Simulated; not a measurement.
# Ta4Tl2Ag2, PBE: a self-consistent calculation at fixed positions

Program: an electronic-structure code (development build), plane waves with its own PAW datasets. The cell is a known structure type with other elements put in, at an estimated volume. It was generated, and needn't be a real material.

## Input

Lengths are in Å, energies in eV and positions fractional. Keys for the starting density, mixing and convergence are left out.

```yaml
crystal:
  lattice:
    - [-3.485526, 3.485526, 3.201335]
    - [3.485526, -3.485526, 3.201335]
    - [3.485526, 3.485526, -3.201335]
  atoms:
    - { symbol: Ta, position: [0.682, 0.182, 0.864] }
    - { symbol: Ta, position: [0.182, 0.318, 0.5] }
    - { symbol: Ta, position: [0.318, 0.818, 0.136] }
    - { symbol: Ta, position: [0.818, 0.682, 0.5] }
    - { symbol: Tl, position: [0.25, 0.25, 0.0] }
    - { symbol: Tl, position: [0.75, 0.75, 0.0] }
    - { symbol: Ag, position: [0.25, 0.75, 0.5] }
    - { symbol: Ag, position: [0.75, 0.25, 0.5] }
kpoints:
  mp_grid: { grid: [4, 4, 4], shift: [0.5, 0.5, 0.5] }
magnetization:
  spin_polarized: false
scf:
  occupations: { method: fermi_dirac }
  lower_state_search: "off"
hamiltonian:
  pseudopotentials: { kind: paw }
  xc: pbe
basis:
  ecutwfc: 420
```

## Result

- Free energy: -77787.5613 eV per cell, -9723.4452 eV per atom (its zero depends on the PAW datasets)
- Energy extrapolated to zero smearing: -77787.4724 eV per cell
- Valence electrons: 116
- k-points at the start of the run: 11
- Spin: not polarised

Electrons near each atom are the smooth valence density's integral over a sphere (radii in Å: Ta 1.40, Tl 1.40, Ag 1.40). The spheres may overlap, only waves up to 11 Å⁻¹ are summed, and the values aren't ionic charges.

| Atom | Electrons |
|---|---|
| Ta 1 | 11.19 |
| Ta 2 | 11.19 |
| Ta 3 | 11.19 |
| Ta 4 | 11.19 |
| Tl 5 | 11.56 |
| Tl 6 | 11.56 |
| Ag 7 | 18.85 |
| Ag 8 | 18.85 |

Long-wave Fourier components of the smooth valence density, as its integral over the cell times exp(-iG·r), in electrons:

| h k l | d, Å | Re | Im |
|---|---|---|---|
| 0 0 1 | 4.929 | -18.9 | 0.00 |
| 1 -1 0 | 4.929 | -18.9 | 0.00 |
| 1 -1 1 | 3.486 | 23.7 | 0.00 |
| 1 -1 -1 | 3.486 | 23.7 | 0.00 |
| 1 1 -1 | 3.201 | -13.1 | 0.00 |
| 0 1 1 | 2.803 | 16.4 | 0.00 |
| 0 1 -2 | 2.803 | -16.4 | 0.00 |
| 1 0 1 | 2.803 | -16.4 | 0.00 |
| 1 0 -2 | 2.803 | 16.4 | 0.00 |
| 1 -2 0 | 2.803 | -16.4 | 0.00 |
| 1 -2 1 | 2.803 | 16.4 | 0.00 |
| 2 -1 0 | 2.803 | 16.4 | 0.00 |
| 2 -1 -1 | 2.803 | -16.4 | 0.00 |
| 0 2 -1 | 2.685 | 6.90 | 0.00 |

This state isn't known to be the ground state.
